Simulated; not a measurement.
# Ta12Rh12Ge12, a composed functional: a self-consistent calculation at fixed positions

Program: an electronic-structure code (development build), plane waves with its own PAW datasets. The cell is a slab in vacuum. It was generated, and needn't be a real material.

## Input

Lengths are in Å, energies in eV and positions fractional. Keys for the starting density, mixing and convergence are left out.

```yaml
crystal:
  lattice:
    - [3.959006, 0.0, 0.0]
    - [0.023262, -6.57527, 0.0]
    - [0.0, 0.0, 38.57517566]
  atoms:
    - { symbol: Ta, position: [0.235448, 0.005774, 0.29539569] }
    - { symbol: Ta, position: [0.261977, 0.975497, 0.48805928] }
    - { symbol: Ta, position: [0.221837, 0.995579, 0.68901233] }
    - { symbol: Ta, position: [0.742466, 0.532282, 0.39150283] }
    - { symbol: Ta, position: [0.712209, 0.527591, 0.58574475] }
    - { symbol: Ta, position: [0.693367, 0.533682, 0.77965104] }
    - { symbol: Ta, position: [0.27324, 0.470418, 0.32243069] }
    - { symbol: Ta, position: [0.220743, 0.475492, 0.51010741] }
    - { symbol: Ta, position: [0.224598, 0.48309, 0.71275706] }
    - { symbol: Ta, position: [0.716909, 0.027399, 0.22034896] }
    - { symbol: Ta, position: [0.734918, 0.02858, 0.41728824] }
    - { symbol: Ta, position: [0.774156, 0.034283, 0.61311078] }
    - { symbol: Rh, position: [0.223915, 0.355173, 0.24598844] }
    - { symbol: Rh, position: [0.243756, 0.36753, 0.43665514] }
    - { symbol: Rh, position: [0.225912, 0.375435, 0.63601988] }
    - { symbol: Rh, position: [0.732372, 0.165047, 0.34231909] }
    - { symbol: Rh, position: [0.728446, 0.146369, 0.54097954] }
    - { symbol: Rh, position: [0.761227, 0.168932, 0.73786659] }
    - { symbol: Rh, position: [0.273128, 0.847981, 0.36414371] }
    - { symbol: Rh, position: [0.240758, 0.889822, 0.56142937] }
    - { symbol: Rh, position: [0.228666, 0.861066, 0.75629878] }
    - { symbol: Rh, position: [0.748891, 0.651144, 0.27095435] }
    - { symbol: Rh, position: [0.765489, 0.652722, 0.46330689] }
    - { symbol: Rh, position: [0.723234, 0.654166, 0.65880071] }
    - { symbol: Ge, position: [0.241381, 0.742721, 0.23638794] }
    - { symbol: Ge, position: [0.244529, 0.754161, 0.43257608] }
    - { symbol: Ge, position: [0.219577, 0.741808, 0.62296013] }
    - { symbol: Ge, position: [0.71656, 0.757598, 0.3289022] }
    - { symbol: Ge, position: [0.721006, 0.758975, 0.52790827] }
    - { symbol: Ge, position: [0.709511, 0.766788, 0.72153576] }
    - { symbol: Ge, position: [0.246966, 0.213594, 0.38079328] }
    - { symbol: Ge, position: [0.22707, 0.244139, 0.57687389] }
    - { symbol: Ge, position: [0.219929, 0.243593, 0.77193608] }
    - { symbol: Ge, position: [0.735959, 0.26681, 0.27921385] }
    - { symbol: Ge, position: [0.74913, 0.25757, 0.47904173] }
    - { symbol: Ge, position: [0.731469, 0.265451, 0.67321222] }
kpoints:
  mp_grid: { grid: [5, 3, 1], shift: [0.0, 0.0, 0.0] }
magnetization:
  spin_polarized: false
scf:
  occupations: { method: fermi_dirac, width: 0.0272 }
  lower_state_search: "off"
hamiltonian:
  pseudopotentials: { kind: paw }
  xc:
    exchange: { pbe: { weight: 1.0, kappa: 0.907, mu: 0.1137 } }
    correlation: pbesol
efield:
  axis: 3
  dipole_correction: true
  amplitude: 0.103
basis:
  ecutwfc: 420
```

## Result

- Free energy: -244481.9181 eV per cell, -6791.1644 eV per atom (its zero depends on the PAW datasets)
- Energy extrapolated to zero smearing: -244481.8958 eV per cell
- Valence electrons: 528
- k-points at the start of the run: 8
- Spin: not polarised

Electrons near each atom are the smooth valence density's integral over a sphere (radii in Å: Ta 1.40, Rh 1.40, Ge 1.40). The spheres may overlap, only waves up to 11 Å⁻¹ are summed, and the values aren't ionic charges.

| Atom | Electrons |
|---|---|
| Ta 1 | 11.02 |
| Ta 2 | 11.04 |
| Ta 3 | 10.99 |
| Ta 4 | 10.90 |
| Ta 5 | 10.98 |
| Ta 6 | 10.88 |
| Ta 7 | 11.02 |
| Ta 8 | 10.95 |
| Ta 9 | 10.96 |
| Ta 10 | 10.78 |
| Ta 11 | 11.02 |
| Ta 12 | 11.01 |
| Rh 13 | 16.27 |
| Rh 14 | 16.46 |
| Rh 15 | 16.48 |
| Rh 16 | 16.50 |
| Rh 17 | 16.51 |
| Rh 18 | 16.47 |
| Rh 19 | 16.50 |
| Rh 20 | 16.52 |
| Rh 21 | 16.33 |
| Rh 22 | 16.46 |
| Rh 23 | 16.55 |
| Rh 24 | 16.43 |
| Ge 25 | 13.15 |
| Ge 26 | 13.57 |
| Ge 27 | 13.47 |
| Ge 28 | 13.58 |
| Ge 29 | 13.40 |
| Ge 30 | 13.49 |
| Ge 31 | 13.57 |
| Ge 32 | 13.61 |
| Ge 33 | 13.29 |
| Ge 34 | 13.55 |
| Ge 35 | 13.40 |
| Ge 36 | 13.39 |

Long-wave Fourier components of the smooth valence density, as its integral over the cell times exp(-iG·r), in electrons:

| h k l | d, Å | Re | Im |
|---|---|---|---|
| 0 0 1 | 38.575 | -276 | 2.90 |
| 0 0 2 | 19.288 | -75.3 | 3.69 |
| 0 0 3 | 12.858 | 66.2 | -3.70 |
| 0 0 4 | 9.644 | 65.2 | -5.69 |
| 0 0 5 | 7.715 | -12.0 | 3.79 |
| 0 1 0 | 6.575 | 0.78 | -4.09 |
| 0 1 1 | 6.482 | 3.00 | -1.23 |
| 0 1 -1 | 6.482 | -5.54 | 1.40 |
| 0 0 6 | 6.429 | -55.0 | 7.51 |
| 0 1 2 | 6.224 | 4.88 | 3.20 |
| 0 1 -2 | 6.224 | 1.31 | 3.41 |
| 0 1 3 | 5.854 | -5.54 | -1.49 |
| 0 1 -3 | 5.854 | -2.83 | 0.91 |
| 0 0 7 | 5.511 | -9.51 | -7.30 |

This state isn't known to be the ground state.
